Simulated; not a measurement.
# Ba2O6Mn5WY2, r2SCAN: a self-consistent calculation at fixed positions

Program: an electronic-structure code (development build), plane waves with its own PAW datasets. The cell is a stack of two films. It was generated, and needn't be a real material.

## Input

Lengths are in Å, energies in eV and positions fractional. Keys for the starting density, mixing and convergence are left out.

```yaml
crystal:
  lattice:
    - [5.765411, 0.007585, -0.018917]
    - [2.889275, 4.99278, 0.002045]
    - [-0.033378, 0.023438, 10.169784]
  atoms:
    - { symbol: Ba, position: [0.448241, 0.241945, 0.196328] }
    - { symbol: Ba, position: [0.103059, 0.920737, 0.458646] }
    - { symbol: O, position: [0.427784, 0.748791, 0.196195] }
    - { symbol: O, position: [0.598122, 0.41316, 0.454077] }
    - { symbol: O, position: [0.139949, 0.395159, 0.44814] }
    - { symbol: O, position: [0.957976, 0.744773, 0.190093] }
    - { symbol: O, position: [0.945658, 0.265467, 0.195793] }
    - { symbol: O, position: [0.614984, 0.92491, 0.449434] }
    - { symbol: Mn, position: [0.098775, 0.919468, 0.060618] }
    - { symbol: W, position: [0.780268, 0.589843, 0.322205] }
    - { symbol: "Y", position: [0.287957, 0.804065, 0.78961] }
    - { symbol: "Y", position: [0.647203, 0.153897, 0.899928] }
    - { symbol: Mn, position: [0.798407, 0.300388, 0.64126] }
    - { symbol: Mn, position: [0.795528, 0.827729, 0.644041] }
    - { symbol: Mn, position: [0.305912, 0.31797, 0.632447] }
    - { symbol: Mn, position: [0.952743, 0.498571, 0.842181] }
kpoints:
  mp_grid: { grid: [4, 4, 2], shift: [0.5, 0.0, 0.0] }
magnetization:
  spin_polarized: false
scf:
  occupations: { method: fermi_dirac, width: 0.1243 }
  lower_state_search: "off"
hamiltonian:
  pseudopotentials: { kind: paw }
  xc: r2scan
basis:
  ecutwfc: 500
```

## Result

- Free energy: -52968.0678 eV per cell, -3310.5042 eV per atom (its zero depends on the PAW datasets)
- Energy extrapolated to zero smearing: -52967.4524 eV per cell
- Valence electrons: 167
- k-points at the start of the run: 16
- Spin: not polarised

Electrons near each atom are the smooth valence density's integral over a sphere (radii in Å: Ba 1.40, O 0.95, Mn 1.40, W 1.40, Y 1.40). The spheres may overlap, only waves up to 11 Å⁻¹ are summed, and the values aren't ionic charges.

| Atom | Electrons |
|---|---|
| Ba 1 | 7.36 |
| Ba 2 | 7.45 |
| O 3 | 5.57 |
| O 4 | 5.57 |
| O 5 | 5.59 |
| O 6 | 5.59 |
| O 7 | 5.59 |
| O 8 | 5.60 |
| Mn 9 | 14.25 |
| W 10 | 12.12 |
| Y 11 | 8.80 |
| Y 12 | 8.88 |
| Mn 13 | 14.31 |
| Mn 14 | 14.29 |
| Mn 15 | 14.18 |
| Mn 16 | 14.05 |

Long-wave Fourier components of the smooth valence density, as its integral over the cell times exp(-iG·r), in electrons:

| h k l | d, Å | Re | Im |
|---|---|---|---|
| 0 0 1 | 10.169 | -17.9 | 11.4 |
| 0 0 2 | 5.085 | -12.9 | -17.1 |
| 1 1 0 | 4.998 | -4.34 | 2.96 |
| 0 1 0 | 4.989 | -5.52 | -1.39 |
| 1 0 0 | 4.986 | 20.9 | 15.4 |
| 1 1 -1 | 4.491 | 26.6 | 3.31 |
| 1 0 -1 | 4.491 | 14.7 | -15.6 |
| 0 1 1 | 4.487 | 24.1 | 5.22 |
| 1 1 1 | 4.479 | 4.52 | -9.46 |
| 0 1 -1 | 4.471 | -0.05 | 13.1 |
| 1 0 1 | 4.463 | 5.20 | -9.00 |
| 1 0 -2 | 3.574 | 4.80 | -4.72 |
| 1 1 -2 | 3.570 | 1.72 | 20.9 |
| 0 1 2 | 3.569 | 8.80 | -20.8 |

This state isn't known to be the ground state.
